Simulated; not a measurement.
# CdAg2I4, PBE: a self-consistent calculation at fixed positions

Program: an electronic-structure code (development build), plane waves with its own PAW datasets. The cell is a known structure type with other elements put in, then strained and with its atoms displaced. It was generated, and needn't be a real material.

## Input

Lengths are in Å, energies in eV and positions fractional. Keys for the starting density, mixing and convergence are left out.

```yaml
crystal:
  lattice:
    - [0.015702, 6.469114, -0.050434]
    - [6.20475, 0.015702, -0.005119]
    - [3.115344, 3.292838, -6.249074]
  atoms:
    - { symbol: Cd, position: [0.982419, 0.017204, 0.983585] }
    - { symbol: Ag, position: [0.492235, 0.536498, 0.995545] }
    - { symbol: I, position: [0.329365, 0.398913, 0.733981] }
    - { symbol: I, position: [0.549208, 0.088597, 0.273277] }
    - { symbol: I, position: [0.90732, 0.897017, 0.739892] }
    - { symbol: I, position: [0.14986, 0.631185, 0.27005] }
    - { symbol: Ag, position: [0.796006, 0.239888, 0.490634] }
kpoints:
  mp_grid: { grid: [3, 3, 3], shift: [0.5, 0.5, 0.5] }
magnetization:
  spin_polarized: false
scf:
  occupations: { method: fermi_dirac }
  lower_state_search: "off"
hamiltonian:
  pseudopotentials: { kind: paw }
  xc: pbe
basis:
  ecutwfc: 420
```

## Result

- Free energy: -53488.9738 eV per cell, -7641.2820 eV per atom (its zero depends on the PAW datasets)
- Energy extrapolated to zero smearing: -53488.9738 eV per cell
- Valence electrons: 126
- k-points at the start of the run: 14
- Spin: not polarised

Electrons near each atom are the smooth valence density's integral over a sphere (radii in Å: Cd 1.40, Ag 1.40, I 1.40). The spheres may overlap, only waves up to 11 Å⁻¹ are summed, and the values aren't ionic charges.

| Atom | Electrons |
|---|---|
| Cd 1 | 18.80 |
| Ag 2 | 18.04 |
| I 3 | 15.12 |
| I 4 | 15.08 |
| I 5 | 15.24 |
| I 6 | 15.15 |
| Ag 7 | 18.01 |

Long-wave Fourier components of the smooth valence density, as the integral over the cell of the density times exp(-iG·r), in electrons:

| h k l | d, Å | Re | Im |
|---|---|---|---|
| 0 0 1 | 6.221 | 11.4 | 1.45 |
| 1 0 1 | 5.777 | -5.04 | -1.91 |
| 1 0 0 | 5.702 | 5.31 | 5.08 |
| 0 1 1 | 5.556 | 1.78 | 17.4 |
| 0 1 0 | 5.549 | 4.47 | -11.7 |
| 1 1 1 | 4.489 | 14.5 | 5.28 |
| 1 -1 0 | 4.467 | 15.4 | 16.3 |
| 1 1 2 | 3.661 | 44.1 | -44.2 |
| 1 -1 1 | 3.645 | 37.1 | 49.7 |
| 1 1 0 | 3.619 | 39.7 | 37.2 |
| 1 -1 -1 | 3.611 | 48.5 | -45.4 |
| 1 0 2 | 3.517 | 2.36 | 24.5 |
| 1 0 -1 | 3.466 | -1.38 | -20.1 |
| 0 1 2 | 3.450 | 0.75 | -10.7 |

This state isn't known to be the ground state.
